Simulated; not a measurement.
# Li4Fe2Si2S7, a composed functional: a self-consistent calculation at fixed positions

Program: an electronic-structure code (development build), plane waves with its own PAW datasets. The cell is a crystal's, with a point defect. It was generated, and needn't be a real material.

## Input

Lengths are in Å, energies in eV and positions fractional. Keys for the starting density, mixing and convergence are left out.

```yaml
crystal:
  lattice:
    - [7.685626, -0.009071, -0.033838]
    - [-0.007733, 6.468927, -0.033393]
    - [-0.026801, -0.031026, 5.966789]
  atoms:
    - { symbol: Li, position: [0.225776, 0.329894, 0.012252] }
    - { symbol: Li, position: [0.238719, 0.667547, 0.469465] }
    - { symbol: Li, position: [0.75769, 0.345496, 0.010726] }
    - { symbol: Li, position: [0.751102, 0.695936, 0.493851] }
    - { symbol: Fe, position: [0.496745, 0.829524, 0.984086] }
    - { symbol: Fe, position: [0.98819, 0.159928, 0.503504] }
    - { symbol: Si, position: [0.990551, 0.836456, 0.016324] }
    - { symbol: Si, position: [0.500119, 0.167355, 0.493977] }
    - { symbol: S, position: [0.220081, 0.692048, 0.889236] }
    - { symbol: S, position: [0.287026, 0.321636, 0.401493] }
    - { symbol: S, position: [0.788038, 0.670108, 0.898921] }
    - { symbol: S, position: [0.718364, 0.325987, 0.379338] }
    - { symbol: S, position: [0.49, 0.874642, 0.394441] }
    - { symbol: S, position: [0.492934, 0.191064, 0.823632] }
    - { symbol: S, position: [0.993984, 0.826963, 0.362387] }
kpoints:
  mp_grid: { grid: [3, 3, 3], shift: [0.0, 0.0, 0.5] }
magnetization:
  spin_polarized: false
scf:
  occupations: { method: fermi_dirac }
  lower_state_search: "off"
hamiltonian:
  pseudopotentials: { kind: paw }
  xc: { exchange: r2scan, correlation: pbesol }
total_charge: -1
basis:
  ecutwfc: 500
```

## Result

- Free energy: -17446.9258 eV per cell, -1163.1284 eV per atom (its zero depends on the PAW datasets)
- Energy extrapolated to zero smearing: -17446.8165 eV per cell
- Valence electrons: 95
- k-points at the start of the run: 14
- Spin: not polarised

Electrons near each atom are the smooth valence density's integral over a sphere (radii in Å: Li 1.40, Fe 1.40, Si 1.40, S 1.32). The spheres may overlap, only waves up to 11 Å⁻¹ are summed, and the values aren't ionic charges.

| Atom | Electrons |
|---|---|
| Li 1 | 2.71 |
| Li 2 | 3.11 |
| Li 3 | 3.02 |
| Li 4 | 3.07 |
| Fe 5 | 15.26 |
| Fe 6 | 15.22 |
| Si 7 | 4.05 |
| Si 8 | 4.85 |
| S 9 | 5.56 |
| S 10 | 5.67 |
| S 11 | 5.67 |
| S 12 | 5.61 |
| S 13 | 5.68 |
| S 14 | 5.66 |
| S 15 | 5.70 |

Long-wave Fourier components of the smooth valence density, as its integral over the cell times exp(-iG·r), in electrons:

| h k l | d, Å | Re | Im |
|---|---|---|---|
| 1 0 0 | 7.685 | -4.63 | 0.63 |
| 0 1 0 | 6.469 | 12.3 | 4.27 |
| 0 0 1 | 5.966 | -4.77 | -2.08 |
| 1 -1 0 | 4.955 | -2.89 | 11.2 |
| 1 1 0 | 4.943 | -1.13 | -11.6 |
| 1 0 -1 | 4.733 | -21.4 | 2.81 |
| 1 0 1 | 4.693 | -20.4 | -4.10 |
| 0 1 -1 | 4.409 | -2.06 | 24.7 |
| 0 1 1 | 4.363 | -5.79 | 23.3 |
| 2 0 0 | 3.843 | 17.9 | 3.67 |
| 1 1 -1 | 3.832 | -11.8 | 1.66 |
| 1 -1 1 | 3.816 | -11.0 | -3.93 |
| 1 -1 -1 | 3.808 | -12.6 | -0.17 |
| 1 1 1 | 3.781 | -12.8 | -3.49 |

This state isn't known to be the ground state.
